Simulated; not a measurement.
# Ge3Lu, PBE: a self-consistent calculation at fixed positions

Program: an electronic-structure code (development build), plane waves with its own PAW datasets. The cell is a known structure type with other elements put in, then strained and with its atoms displaced. It was generated, and needn't be a real material.

## Input

Lengths are in Å, energies in eV and positions fractional. Keys for the starting density, mixing and convergence are left out.

```yaml
crystal:
  lattice:
    - [4.163746, -0.003684, 0.002482]
    - [-0.003684, 4.156755, 0.001696]
    - [0.002482, 0.001696, 4.161319]
  atoms:
    - { symbol: Ge, position: [0.997739, 0.489767, 0.495419] }
    - { symbol: Ge, position: [0.499045, 0.029589, 0.506986] }
    - { symbol: Ge, position: [0.503561, 0.51595, 0.005265] }
    - { symbol: Lu, position: [0.990055, 0.984144, 0.001755] }
kpoints:
  mp_grid: { grid: [4, 4, 4], shift: [0.0, 0.0, 0.0] }
magnetization:
  spin_polarized: false
scf:
  occupations: { method: fermi_dirac, width: 0.1333 }
  lower_state_search: "off"
hamiltonian:
  pseudopotentials: { kind: paw }
  xc: pbe
basis:
  ecutwfc: 420
```

## Result

- Free energy: -27618.4535 eV per cell, -6904.6134 eV per atom (its zero depends on the PAW datasets)
- Energy extrapolated to zero smearing: -27618.3990 eV per cell
- Valence electrons: 67
- k-points at the start of the run: 36
- Spin: not polarised

Electrons near each atom are the smooth valence density's integral over a sphere (radii in Å: Ge 1.40, Lu 1.40). The spheres may overlap, only waves up to 11 Å⁻¹ are summed, and the values aren't ionic charges.

| Atom | Electrons |
|---|---|
| Ge 1 | 12.97 |
| Ge 2 | 12.97 |
| Ge 3 | 12.97 |
| Lu 4 | 23.06 |

Long-wave Fourier components of the smooth valence density, as its integral over the cell times exp(-iG·r), in electrons:

| h k l | d, Å | Re | Im |
|---|---|---|---|
| 1 0 0 | 4.164 | 8.79 | 1.61 |
| 0 0 1 | 4.161 | 8.84 | -0.42 |
| 0 1 0 | 4.157 | 8.61 | 0.35 |
| 1 0 1 | 2.945 | 7.38 | 0.64 |
| 1 -1 0 | 2.944 | 7.52 | -1.23 |
| 0 1 1 | 2.942 | 7.60 | 5.85 |
| 1 0 -1 | 2.942 | 7.31 | 1.77 |
| 0 1 -1 | 2.940 | 7.38 | 4.21 |
| 1 1 0 | 2.939 | 7.25 | 2.54 |
| 1 -1 1 | 2.404 | 39.7 | 0.72 |
| 1 -1 -1 | 2.403 | 39.5 | 1.84 |
| 1 1 1 | 2.402 | 39.3 | -0.04 |
| 1 1 -1 | 2.399 | 39.5 | 1.07 |
| 2 0 0 | 2.082 | 35.4 | 1.58 |

This state isn't known to be the ground state.
